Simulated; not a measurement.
# O6NiSr2, r2SCAN: a self-consistent calculation at fixed positions

Program: an electronic-structure code (development build), plane waves with its own PAW datasets. The cell is a crystal's, with a point defect. It was generated, and needn't be a real material.

## Input

Lengths are in Å, energies in eV and positions fractional. Keys for the starting density, mixing and convergence are left out.

```yaml
crystal:
  lattice:
    - [0.102083, 5.52617, 0.053341]
    - [5.706712, 0.102083, 0.015397]
    - [2.893445, 2.77618, -3.892746]
  atoms:
    - { symbol: O, position: [0.238039, 0.246376, 0.552161] }
    - { symbol: O, position: [0.777647, 0.811487, 0.466078] }
    - { symbol: Ni, position: [0.5093, 0.525656, 0.958419] }
    - { symbol: Sr, position: [0.761954, 0.278393, 0.458743] }
    - { symbol: Sr, position: [0.242603, 0.739209, 0.508496] }
    - { symbol: O, position: [0.247858, 0.266022, 0.973147] }
    - { symbol: O, position: [0.250148, 0.786797, 0.020778] }
    - { symbol: O, position: [0.802804, 0.763098, 0.965577] }
    - { symbol: O, position: [0.781109, 0.213466, 0.002199] }
kpoints:
  mp_grid: { grid: [4, 4, 5], shift: [0.0, 0.5, 0.5] }
magnetization:
  spin_polarized: false
scf:
  occupations: { method: fermi_dirac }
  lower_state_search: "off"
hamiltonian:
  pseudopotentials: { kind: paw }
  xc: r2scan
basis:
  ecutwfc: 500
```

## Result

- Free energy: -16359.1556 eV per cell, -1817.6840 eV per atom (its zero depends on the PAW datasets)
- Energy extrapolated to zero smearing: -16358.9544 eV per cell
- Valence electrons: 74
- k-points at the start of the run: 40
- Spin: not polarised

Electrons near each atom are the smooth valence density's integral over a sphere (radii in Å: O 0.95, Ni 1.38, Sr 1.40). The spheres may overlap, only waves up to 11 Å⁻¹ are summed, and the values aren't ionic charges.

| Atom | Electrons |
|---|---|
| O 1 | 5.32 |
| O 2 | 5.41 |
| Ni 3 | 17.49 |
| Sr 4 | 7.98 |
| Sr 5 | 8.02 |
| O 6 | 5.42 |
| O 7 | 5.37 |
| O 8 | 5.40 |
| O 9 | 5.32 |

Long-wave Fourier components of the smooth valence density, as its integral over the cell times exp(-iG·r), in electrons:

| h k l | d, Å | Re | Im |
|---|---|---|---|
| 0 1 0 | 4.626 | -12.5 | 2.28 |
| 0 1 1 | 4.604 | -12.6 | -1.96 |
| 1 0 0 | 4.559 | -10.5 | 0.45 |
| 1 0 1 | 4.477 | -10.3 | -3.19 |
| 1 1 1 | 4.042 | 12.1 | -3.81 |
| 0 0 1 | 3.926 | 12.8 | 4.38 |
| 1 -1 0 | 3.898 | 13.1 | 2.61 |
| 0 2 1 | 2.852 | 13.5 | -3.80 |
| 1 1 0 | 2.841 | 13.6 | -0.30 |
| 1 1 2 | 2.792 | 12.5 | 4.74 |
| 1 -1 -1 | 2.780 | 13.2 | -6.04 |
| 2 0 1 | 2.761 | 13.4 | 4.39 |
| 1 -1 1 | 2.752 | 12.5 | 7.51 |
| 1 2 1 | 2.454 | -7.18 | 0.23 |

This state isn't known to be the ground state.
